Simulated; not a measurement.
# Cs6I2O2, r2SCAN: a self-consistent calculation at fixed positions

Program: an electronic-structure code (development build), plane waves with its own PAW datasets. The cell is a known structure type with other elements put in, at an estimated volume. It was generated, and needn't be a real material.

## Input

Lengths are in Å, energies in eV and positions fractional. Keys for the starting density, mixing and convergence are left out.

```yaml
crystal:
  lattice:
    - [3.987778, 6.907033, 0.0]
    - [-3.987778, 6.907033, 0.0]
    - [0.0, 0.0, 7.097499]
  atoms:
    - { symbol: Cs, position: [0.16078, 0.16078, 0.25] }
    - { symbol: Cs, position: [0.83922, 0.32156, 0.75] }
    - { symbol: Cs, position: [0.67844, 0.16078, 0.25] }
    - { symbol: Cs, position: [0.83922, 0.83922, 0.75] }
    - { symbol: Cs, position: [0.16078, 0.67844, 0.25] }
    - { symbol: Cs, position: [0.32156, 0.83922, 0.75] }
    - { symbol: I, position: [0.66667, 0.66666, 0.25] }
    - { symbol: I, position: [0.33333, 0.33334, 0.75] }
    - { symbol: O, position: [0.0, 0.0, 0.0] }
    - { symbol: O, position: [0.0, 0.0, 0.5] }
kpoints:
  mp_grid: { grid: [3, 3, 3], shift: [0.0, 0.0, 0.0] }
magnetization:
  spin_polarized: false
scf:
  occupations: { method: gaussian, width: 0.117 }
  lower_state_search: "off"
hamiltonian:
  pseudopotentials: { kind: paw }
  xc: r2scan
basis:
  ecutwfc: 500
```

## Result

- Free energy: -50317.9997 eV per cell, -5031.8000 eV per atom (its zero depends on the PAW datasets)
- Energy extrapolated to zero smearing: -50317.9997 eV per cell
- Valence electrons: 100
- k-points at the start of the run: 6
- Spin: not polarised

Electrons near each atom are the smooth valence density's integral over a sphere (radii in Å: Cs 1.40, I 1.40, O 0.95). The spheres may overlap, only waves up to 11 Å⁻¹ are summed, and the values aren't ionic charges.

| Atom | Electrons |
|---|---|
| Cs 1 | 6.71 |
| Cs 2 | 6.71 |
| Cs 3 | 6.71 |
| Cs 4 | 6.71 |
| Cs 5 | 6.71 |
| Cs 6 | 6.71 |
| I 7 | 15.13 |
| I 8 | 15.13 |
| O 9 | 5.57 |
| O 10 | 5.57 |

Long-wave Fourier components of the smooth valence density, as its integral over the cell times exp(-iG·r), in electrons:

| h k l | d, Å | Re | Im |
|---|---|---|---|
| 1 0 0 | 6.907 | 5.71 | 0.00 |
| 0 1 0 | 6.907 | 5.71 | 0.00 |
| 1 1 0 | 6.907 | 5.71 | 0.00 |
| 1 0 1 | 4.950 | 14.8 | 0.00 |
| 1 0 -1 | 4.950 | -14.8 | 0.00 |
| 0 1 1 | 4.950 | 14.8 | 0.00 |
| 0 1 -1 | 4.950 | -14.8 | 0.00 |
| 1 1 1 | 4.950 | -14.8 | 0.00 |
| 1 1 -1 | 4.950 | 14.8 | 0.00 |
| 1 -1 0 | 3.988 | 26.8 | 0.00 |
| 2 1 0 | 3.988 | 26.8 | 0.00 |
| 1 2 0 | 3.988 | 26.8 | 0.00 |
| 0 0 2 | 3.549 | -36.8 | 0.00 |
| 2 0 0 | 3.454 | -12.7 | 0.00 |

This state isn't known to be the ground state.
